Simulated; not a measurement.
# Pb2Bi2Cl2H4, a composed functional: a self-consistent calculation at fixed positions

Program: an electronic-structure code (development build), plane waves with its own PAW datasets. The cell is a known structure type with other elements put in, at an estimated volume. It was generated, and needn't be a real material.

## Input

Lengths are in Å, energies in eV and positions fractional. Keys for the starting density, mixing and convergence are left out.

```yaml
crystal:
  lattice:
    - [-5.560595, 0.0, 0.0]
    - [0.0, -5.509209, 0.0]
    - [2.780298, 0.0, 6.139185]
  atoms:
    - { symbol: Pb, position: [0.385, 0.75, 0.77] }
    - { symbol: Pb, position: [0.615, 0.25, 0.23] }
    - { symbol: Bi, position: [0.09, 0.75, 0.18] }
    - { symbol: Bi, position: [0.91, 0.25, 0.82] }
    - { symbol: Cl, position: [0.75, 0.75, 0.5] }
    - { symbol: Cl, position: [0.25, 0.25, 0.5] }
    - { symbol: H, position: [0.75, 0.0, 0.0] }
    - { symbol: H, position: [0.25, 0.5, 0.0] }
    - { symbol: H, position: [0.25, 0.0, 0.0] }
    - { symbol: H, position: [0.75, 0.5, 0.0] }
kpoints:
  mp_grid: { grid: [4, 3, 3], shift: [0.5, 0.5, 0.5] }
magnetization:
  spin_polarized: false
scf:
  occupations: { method: fermi_dirac }
  lower_state_search: "off"
hamiltonian:
  pseudopotentials: { kind: paw }
  xc:
    exchange: { pbe: { weight: 1.0, kappa: 0.548, mu: 0.1084 } }
    correlation: pbesol
basis:
  ecutwfc: 420
```

## Result

- Free energy: -50042.5235 eV per cell, -5004.2523 eV per atom (its zero depends on the PAW datasets)
- Energy extrapolated to zero smearing: -50042.4649 eV per cell
- Valence electrons: 76
- k-points at the start of the run: 12
- Spin: not polarised

Electrons near each atom are the smooth valence density's integral over a sphere (radii in Å: Pb 1.40, Bi 1.40, Cl 1.28, H 0.66). The spheres may overlap, only waves up to 11 Å⁻¹ are summed, and the values aren't ionic charges.

| Atom | Electrons |
|---|---|
| Pb 1 | 11.84 |
| Pb 2 | 11.84 |
| Bi 3 | 12.71 |
| Bi 4 | 12.71 |
| Cl 5 | 6.11 |
| Cl 6 | 6.11 |
| H 7 | 0.57 |
| H 8 | 0.57 |
| H 9 | 0.57 |
| H 10 | 0.57 |

Long-wave Fourier components of the smooth valence density, as its integral over the cell times exp(-iG·r), in electrons:

| h k l | d, Å | Re | Im |
|---|---|---|---|
| 0 0 1 | 6.139 | 5.25 | 0.00 |
| 1 0 0 | 5.065 | 3.29 | 0.00 |
| 1 0 -1 | 5.065 | 3.29 | 0.00 |
| 0 1 1 | 4.100 | -0.48 | 0.00 |
| 0 1 -1 | 4.100 | 0.48 | 0.00 |
| 1 1 0 | 3.729 | 13.1 | 0.00 |
| 1 1 -1 | 3.729 | -13.1 | 0.00 |
| 1 -1 0 | 3.729 | -13.1 | 0.00 |
| 1 -1 -1 | 3.729 | 13.1 | 0.00 |
| 1 0 1 | 3.296 | 6.97 | 0.00 |
| 1 0 -2 | 3.296 | 6.97 | 0.00 |
| 0 0 2 | 3.070 | -14.9 | 0.00 |
| 1 1 1 | 2.829 | 32.5 | 0.00 |
| 1 1 -2 | 2.829 | -32.4 | 0.00 |

This state isn't known to be the ground state.
